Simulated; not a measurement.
# Sr2GaTaO6, a composed functional: a self-consistent calculation at fixed positions

Program: an electronic-structure code (development build), plane waves with its own PAW datasets. The cell is strained, with displaced atoms. It was generated, and needn't be a real material.

## Input

Lengths are in Å, energies in eV and positions fractional. Keys for the starting density, mixing and convergence are left out.

```yaml
crystal:
  lattice:
    - [-0.072892, 5.526148, 0.078387]
    - [5.624945, -0.072892, 0.133269]
    - [2.681671, 2.671129, -3.932687]
  atoms:
    - { symbol: Sr, position: [0.762789, 0.254611, 0.483455] }
    - { symbol: Sr, position: [0.241852, 0.759092, 0.485655] }
    - { symbol: Ga, position: [3.5e-05, 0.019889, 0.004675] }
    - { symbol: Ta, position: [0.507693, 0.484489, 0.005783] }
    - { symbol: O, position: [0.254574, 0.251262, 0.504797] }
    - { symbol: O, position: [0.75019, 0.758512, 0.495556] }
    - { symbol: O, position: [0.240662, 0.256829, 0.015395] }
    - { symbol: O, position: [0.25667, 0.782568, 0.00345] }
    - { symbol: O, position: [0.769336, 0.746401, 0.997982] }
    - { symbol: O, position: [0.738311, 0.238664, 0.973987] }
kpoints:
  mp_grid: { grid: [2, 2, 3], shift: [0, 0, 0] }
magnetization:
  spin_polarized: false
scf:
  occupations: { method: fermi_dirac, width: 0.0286 }
hamiltonian:
  pseudopotentials: { kind: paw }
  xc:
    exchange: pbe
    correlation: pbe
    exx: { coeff: 0.33, omega: 0.18 }
basis:
  ecutwfc: 420
```

## Result

The hybrid ran on the mesh above. Its free energy and density were then corrected to a 4×4×5 mesh, by adding the change that a PBE run showed between the two meshes.

- Free energy: -24227.4222 eV per cell, -2422.7422 eV per atom (its zero depends on the PAW datasets)
- Valence electrons: 82
- k-points at the start of the run: 8
- Spin: not polarised

Electrons near each atom are the smooth valence density's integral over a sphere (radii in Å: Sr 1.40, Ga 1.40, Ta 1.40, O 0.95). The spheres may overlap, only waves up to 11 Å⁻¹ are summed, and the values aren't ionic charges.

| Atom | Electrons |
|---|---|
| Sr 1 | 8.02 |
| Sr 2 | 8.02 |
| Ga 3 | 12.98 |
| Ta 4 | 11.77 |
| O 5 | 5.79 |
| O 6 | 5.78 |
| O 7 | 5.87 |
| O 8 | 5.75 |
| O 9 | 5.78 |
| O 10 | 5.85 |

Long-wave Fourier components of the smooth valence density, as its integral over the cell times exp(-iG·r), in electrons:

| h k l | d, Å | Re | Im |
|---|---|---|---|
| 0 1 0 | 4.717 | 3.08 | -2.17 |
| 1 0 0 | 4.620 | 2.66 | 0.34 |
| 0 1 1 | 4.511 | 2.83 | -2.00 |
| 1 0 1 | 4.497 | 0.07 | 0.14 |
| 0 0 1 | 4.034 | 16.6 | -1.51 |
| 1 -1 0 | 3.993 | 16.5 | -1.24 |
| 1 1 1 | 3.886 | 16.0 | -1.36 |
| 1 1 0 | 2.876 | 14.4 | -0.97 |
| 1 -1 1 | 2.857 | 14.4 | -1.25 |
| 1 -1 -1 | 2.820 | 14.1 | 0.02 |
| 0 2 1 | 2.809 | 14.6 | -0.84 |
| 2 0 1 | 2.761 | 14.2 | -0.71 |
| 1 1 2 | 2.727 | 13.1 | 1.61 |
| 0 1 -1 | 2.472 | 3.22 | -1.53 |

This state isn't known to be the ground state.
